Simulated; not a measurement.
# Mg2Zn2Ag4Te3Pb3, a composed functional: a self-consistent calculation at fixed positions

Program: an electronic-structure code (development build), plane waves with its own PAW datasets. The cell is a stack of two films. It was generated, and needn't be a real material.

## Input

Lengths are in Å, energies in eV and positions fractional. Keys for the starting density, mixing and convergence are left out.

```yaml
crystal:
  lattice:
    - [4.486032, -0.093342, -0.106574]
    - [2.323852, -4.022511, 0.066823]
    - [-0.437621, -0.569499, 18.896797]
  atoms:
    - { symbol: Mg, position: [0.450976, 0.495805, 0.195145] }
    - { symbol: Mg, position: [0.749019, 0.872456, 0.389158] }
    - { symbol: Zn, position: [0.782576, 0.859363, 0.087675] }
    - { symbol: Zn, position: [0.082543, 0.20647, 0.294758] }
    - { symbol: Ag, position: [0.459364, 0.536155, 0.025101] }
    - { symbol: Ag, position: [0.761787, 0.88615, 0.249466] }
    - { symbol: Ag, position: [0.083225, 0.206115, 0.130172] }
    - { symbol: Ag, position: [0.425016, 0.555512, 0.348585] }
    - { symbol: Te, position: [0.105771, 0.751679, 0.575659] }
    - { symbol: Te, position: [0.40821, 0.116849, 0.761417] }
    - { symbol: Te, position: [0.734624, 0.404811, 0.928472] }
    - { symbol: Pb, position: [0.36604, 0.125486, 0.466389] }
    - { symbol: Pb, position: [0.7307, 0.433063, 0.658436] }
    - { symbol: Pb, position: [0.046352, 0.772309, 0.841769] }
kpoints:
  mp_grid: { grid: [5, 5, 1], shift: [0.5, 0.0, 0.0] }
magnetization:
  spin_polarized: false
scf:
  occupations: { method: cold, width: 0.0928 }
  lower_state_search: "off"
hamiltonian:
  pseudopotentials: { kind: paw }
  xc: { exchange: r2scan, correlation: pbe }
basis:
  ecutwfc: 500
```

## Result

- Free energy: -97653.8395 eV per cell, -6975.2743 eV per atom (its zero depends on the PAW datasets)
- Energy extrapolated to zero smearing: -97653.8385 eV per cell
- Valence electrons: 210
- k-points at the start of the run: 13
- Spin: not polarised

Electrons near each atom are the smooth valence density's integral over a sphere (radii in Å: Mg 1.40, Zn 1.40, Ag 1.40, Te 1.40, Pb 1.40). The spheres may overlap, only waves up to 11 Å⁻¹ are summed, and the values aren't ionic charges.

| Atom | Electrons |
|---|---|
| Mg 1 | 8.93 |
| Mg 2 | 9.47 |
| Zn 3 | 11.06 |
| Zn 4 | 11.19 |
| Ag 5 | 18.37 |
| Ag 6 | 18.15 |
| Ag 7 | 18.06 |
| Ag 8 | 18.14 |
| Te 9 | 14.16 |
| Te 10 | 14.21 |
| Te 11 | 14.47 |
| Pb 12 | 12.10 |
| Pb 13 | 11.95 |
| Pb 14 | 11.99 |

Long-wave Fourier components of the smooth valence density, as its integral over the cell times exp(-iG·r), in electrons:

| h k l | d, Å | Re | Im |
|---|---|---|---|
| 0 0 1 | 18.854 | 11.0 | -34.1 |
| 0 0 2 | 9.427 | -13.7 | -0.44 |
| 0 0 3 | 6.285 | 10.9 | -2.77 |
| 0 0 4 | 4.713 | -9.33 | -18.4 |
| 1 1 0 | 3.975 | 13.0 | 7.80 |
| 0 1 0 | 3.968 | -8.31 | 3.52 |
| 0 1 1 | 3.932 | -13.3 | -13.2 |
| 1 1 -1 | 3.899 | 12.8 | -14.7 |
| 1 1 1 | 3.880 | 15.2 | -7.35 |
| 0 1 -1 | 3.835 | -16.3 | -2.56 |
| 1 0 0 | 3.830 | -10.9 | 4.66 |
| 1 0 -1 | 3.807 | -2.91 | 11.3 |
| 0 0 5 | 3.771 | -1.25 | 1.65 |
| 0 1 2 | 3.740 | -23.5 | 5.93 |

This state isn't known to be the ground state.
